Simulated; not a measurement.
# Ga6V10, PBE: a self-consistent calculation at fixed positions

Program: an electronic-structure code (development build), plane waves with its own PAW datasets. The cell is a known structure type with other elements put in, then strained and with its atoms displaced. It was generated, and needn't be a real material.

## Input

Lengths are in Å, energies in eV and positions fractional. Keys for the starting density, mixing and convergence are left out.

```yaml
crystal:
  lattice:
    - [3.910398, 6.396331, 0.141571]
    - [-3.647033, 6.244277, 0.084663]
    - [0.038619, 0.08864, 4.877944]
  atoms:
    - { symbol: Ga, position: [0.617651, 0.38079, 0.256766] }
    - { symbol: Ga, position: [0.620531, 0.989429, 0.733851] }
    - { symbol: Ga, position: [0.999836, 0.599146, 0.231313] }
    - { symbol: Ga, position: [0.392369, 0.600355, 0.755442] }
    - { symbol: Ga, position: [0.386837, 0.004952, 0.248342] }
    - { symbol: Ga, position: [0.008486, 0.382521, 0.755753] }
    - { symbol: V, position: [0.242236, 0.748222, 0.242982] }
    - { symbol: V, position: [0.24077, 0.999491, 0.734083] }
    - { symbol: V, position: [0.000289, 0.258091, 0.250032] }
    - { symbol: V, position: [0.752258, 0.240128, 0.761198] }
    - { symbol: V, position: [0.747286, 0.996732, 0.240547] }
    - { symbol: V, position: [0.980913, 0.759998, 0.762926] }
    - { symbol: V, position: [0.331763, 0.340613, 0.005655] }
    - { symbol: V, position: [0.669343, 0.66774, 0.503057] }
    - { symbol: V, position: [0.658205, 0.674153, 0.01213] }
    - { symbol: V, position: [0.324461, 0.357328, 0.493922] }
kpoints:
  mp_grid: { grid: [3, 3, 4], shift: [0.5, 0.5, 0.5] }
magnetization:
  spin_polarized: false
scf:
  occupations: { method: fermi_dirac, width: 0.0396 }
  lower_state_search: "off"
hamiltonian:
  pseudopotentials: { kind: paw }
  xc: pbe
basis:
  ecutwfc: 420
```

## Result

- Free energy: -51822.9501 eV per cell, -3238.9344 eV per atom (its zero depends on the PAW datasets)
- Energy extrapolated to zero smearing: -51822.9080 eV per cell
- Valence electrons: 208
- k-points at the start of the run: 18
- Spin: not polarised

Electrons near each atom are the smooth valence density's integral over a sphere (radii in Å: Ga 1.40, V 1.40). The spheres may overlap, only waves up to 11 Å⁻¹ are summed, and the values aren't ionic charges.

| Atom | Electrons |
|---|---|
| Ga 1 | 12.57 |
| Ga 2 | 12.62 |
| Ga 3 | 12.67 |
| Ga 4 | 12.58 |
| Ga 5 | 12.54 |
| Ga 6 | 12.56 |
| V 7 | 12.06 |
| V 8 | 12.05 |
| V 9 | 12.16 |
| V 10 | 12.09 |
| V 11 | 12.14 |
| V 12 | 12.11 |
| V 13 | 12.56 |
| V 14 | 12.51 |
| V 15 | 12.53 |
| V 16 | 12.52 |

Long-wave Fourier components of the smooth valence density, as its integral over the cell times exp(-iG·r), in electrons:

| h k l | d, Å | Re | Im |
|---|---|---|---|
| 1 0 0 | 6.600 | -10.5 | 1.17 |
| 0 1 0 | 6.369 | -13.6 | 0.13 |
| 1 1 0 | 6.313 | -13.3 | 2.25 |
| 0 0 1 | 4.875 | 2.26 | -1.50 |
| 1 0 1 | 3.981 | 0.85 | 1.39 |
| 1 1 1 | 3.927 | -0.56 | 3.79 |
| 0 1 1 | 3.882 | -2.36 | 3.34 |
| 1 0 -1 | 3.864 | 3.33 | -0.50 |
| 0 1 -1 | 3.860 | -0.17 | -1.33 |
| 1 1 -1 | 3.794 | 0.76 | -0.18 |
| 1 -1 0 | 3.776 | -5.30 | 5.58 |
| 2 1 0 | 3.741 | -10.7 | -2.35 |
| 1 2 0 | 3.615 | -7.88 | -3.85 |
| 2 0 0 | 3.300 | -12.4 | -2.05 |

This state isn't known to be the ground state.
